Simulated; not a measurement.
# NiO2H2, a composed functional: a self-consistent calculation at fixed positions

Program: an electronic-structure code (development build), plane waves with its own PAW datasets. The cell is strained, with displaced atoms. It was generated, and needn't be a real material.

## Input

Lengths are in Å, energies in eV and positions fractional. Keys for the starting density, mixing and convergence are left out.

```yaml
crystal:
  lattice:
    - [3.131927, -0.014125, 0.002355]
    - [-1.578196, 2.749304, 0.014565]
    - [0.003468, 0.026776, 4.596946]
  atoms:
    - { symbol: Ni, position: [0.004284, 0.020304, 0.003575], spin: 2.0 }
    - { symbol: O, position: [0.352891, 0.687877, 0.209755] }
    - { symbol: O, position: [0.664978, 0.337896, 0.790873] }
    - { symbol: H, position: [0.302297, 0.636712, 0.463591] }
    - { symbol: H, position: [0.656705, 0.324899, 0.543103] }
kpoints:
  mp_grid: { grid: [4, 4, 2], shift: [0, 0, 0] }
magnetization:
  spin_polarized: true
scf:
  occupations: { method: fermi_dirac }
hamiltonian:
  pseudopotentials: { kind: paw }
  xc: { preset: r2scan0, exx: 0.354 }
basis:
  ecutwfc: 500
```

## Result

The hybrid ran on the mesh above. Its free energy and density were then corrected to a 7×7×4 mesh, by adding the change that an r2SCAN run showed between the two meshes.

- Free energy: -7010.1212 eV per cell, -1402.0242 eV per atom (its zero depends on the PAW datasets)
- Valence electrons: 32
- k-points at the start of the run: 20
- Spin: collinear
- Total spin moment of the cell: about 2.0 μB

Electrons near each atom are the smooth valence density's integral over a sphere (radii in Å: Ni 1.38, O 0.95, H 0.66). The spheres may overlap, only waves up to 11 Å⁻¹ are summed, and the values aren't ionic charges. The spin moments are the program's own, from other spheres that don't overlap.

| Atom | Electrons | Spin moment, μB |
|---|---|---|
| Ni 1 | 17.66 | 1.77 |
| O 2 | 5.78 | 0.07 |
| O 3 | 5.80 | 0.06 |
| H 4 | 0.66 | 0.00 |
| H 5 | 0.71 | 0.00 |

Long-wave Fourier components of the smooth valence density, as its integral over the cell times exp(-iG·r), in electrons:

| h k l | d, Å | Re | Im |
|---|---|---|---|
| 0 0 1 | 4.597 | 16.9 | -0.32 |
| 0 1 0 | 2.742 | 8.46 | -1.39 |
| 1 -1 0 | 2.730 | 8.24 | 1.18 |
| 1 0 0 | 2.709 | 7.76 | -0.13 |
| 0 1 1 | 2.367 | 17.8 | -2.19 |
| 1 -1 -1 | 2.352 | 4.76 | 1.28 |
| 0 1 -1 | 2.343 | 4.78 | -0.65 |
| 1 -1 1 | 2.343 | 17.6 | 1.04 |
| 1 0 1 | 2.341 | 4.99 | -0.18 |
| 1 0 -1 | 2.327 | 17.1 | -0.25 |
| 0 0 2 | 2.298 | 5.81 | -0.52 |
| 0 1 2 | 1.772 | 13.0 | -2.01 |
| 1 -1 -2 | 1.762 | 9.38 | 1.37 |
| 1 0 2 | 1.759 | 9.88 | -0.70 |

This state isn't known to be the ground state.
